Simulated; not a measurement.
# NbCrF6, r2SCAN +U: a self-consistent calculation at fixed positions

Program: an electronic-structure code (development build), plane waves with its own PAW datasets. The cell is strained, with displaced atoms. It was generated, and needn't be a real material.

## Input

Lengths are in Å, energies in eV and positions fractional. Keys for the starting density, mixing and convergence are left out.

```yaml
crystal:
  lattice:
    - [0.017347, 5.581418, -0.010023]
    - [5.573843, 0.017347, 0.022704]
    - [2.778275, 2.807028, -4.274015]
  atoms:
    - { symbol: Nb, position: [0.012254, 0.001748, 0.998524] }
    - { symbol: Cr, position: [0.490507, 0.48594, 0.012568] }
    - { symbol: F, position: [0.249974, 0.233267, 0.003063] }
    - { symbol: F, position: [0.251799, 0.76227, 0.989881] }
    - { symbol: F, position: [0.762028, 0.756672, 0.999516] }
    - { symbol: F, position: [0.752589, 0.243228, 0.99942] }
    - { symbol: F, position: [0.206418, 0.198617, 0.575401] }
    - { symbol: F, position: [0.787803, 0.787393, 0.431753] }
kpoints:
  mp_grid: { grid: [4, 4, 4], shift: [0.5, 0.0, 0.0] }
magnetization:
  spin_polarized: true
scf:
  occupations: { method: cold, width: 0.1796 }
hamiltonian:
  pseudopotentials: { kind: paw }
  xc: r2scan
  hubbard:
    projectors: atomic
    sites:
      - { species: Cr, l: d, u: 6.41, j: 0.5 }
      - { species: Nb, l: d, u: 2.92, j: 0.94 }
basis:
  ecutwfc: 500
```

## Result

- Free energy: -12806.7078 eV per cell, -1600.8385 eV per atom (its zero depends on the PAW datasets)
- Energy extrapolated to zero smearing: -12806.7078 eV per cell
- Valence electrons: 69
- k-points at the start of the run: 32
- Spin: collinear
- Total spin moment of the cell: about 3.0 μB

Electrons near each atom are the smooth valence density's integral over a sphere (radii in Å: Nb 1.40, Cr 1.40, F 0.96). The spheres may overlap, only waves up to 11 Å⁻¹ are summed, and the values aren't ionic charges. The spin moments are the program's own, from other spheres that don't overlap.

| Atom | Electrons | Spin moment, μB |
|---|---|---|
| Nb 1 | 12.67 | -0.40 |
| Cr 2 | 13.07 | 3.15 |
| F 3 | 6.86 | -0.04 |
| F 4 | 6.85 | -0.04 |
| F 5 | 6.81 | -0.03 |
| F 6 | 6.83 | -0.03 |
| F 7 | 6.83 | 0.01 |
| F 8 | 6.81 | 0.01 |

Long-wave Fourier components of the smooth valence density, as its integral over the cell times exp(-iG·r), in electrons:

| h k l | d, Å | Re | Im |
|---|---|---|---|
| 0 1 0 | 4.688 | 3.25 | -0.89 |
| 1 0 1 | 4.683 | 1.20 | -0.38 |
| 1 0 0 | 4.668 | 1.71 | -1.26 |
| 0 1 1 | 4.654 | 1.34 | -0.06 |
| 0 0 1 | 4.280 | 33.6 | -0.20 |
| 1 1 1 | 3.956 | 31.2 | 0.78 |
| 1 -1 0 | 3.932 | 31.1 | -2.07 |
| 1 1 0 | 2.910 | 6.14 | -0.07 |
| 1 -1 1 | 2.908 | 5.86 | -2.13 |
| 1 1 2 | 2.901 | 5.48 | -0.08 |
| 1 -1 -1 | 2.884 | 5.61 | -0.33 |
| 2 0 1 | 2.791 | 4.41 | 0.43 |
| 0 2 1 | 2.787 | 4.45 | 0.92 |
| 0 1 -1 | 2.548 | -7.53 | -1.97 |

This state isn't known to be the ground state.
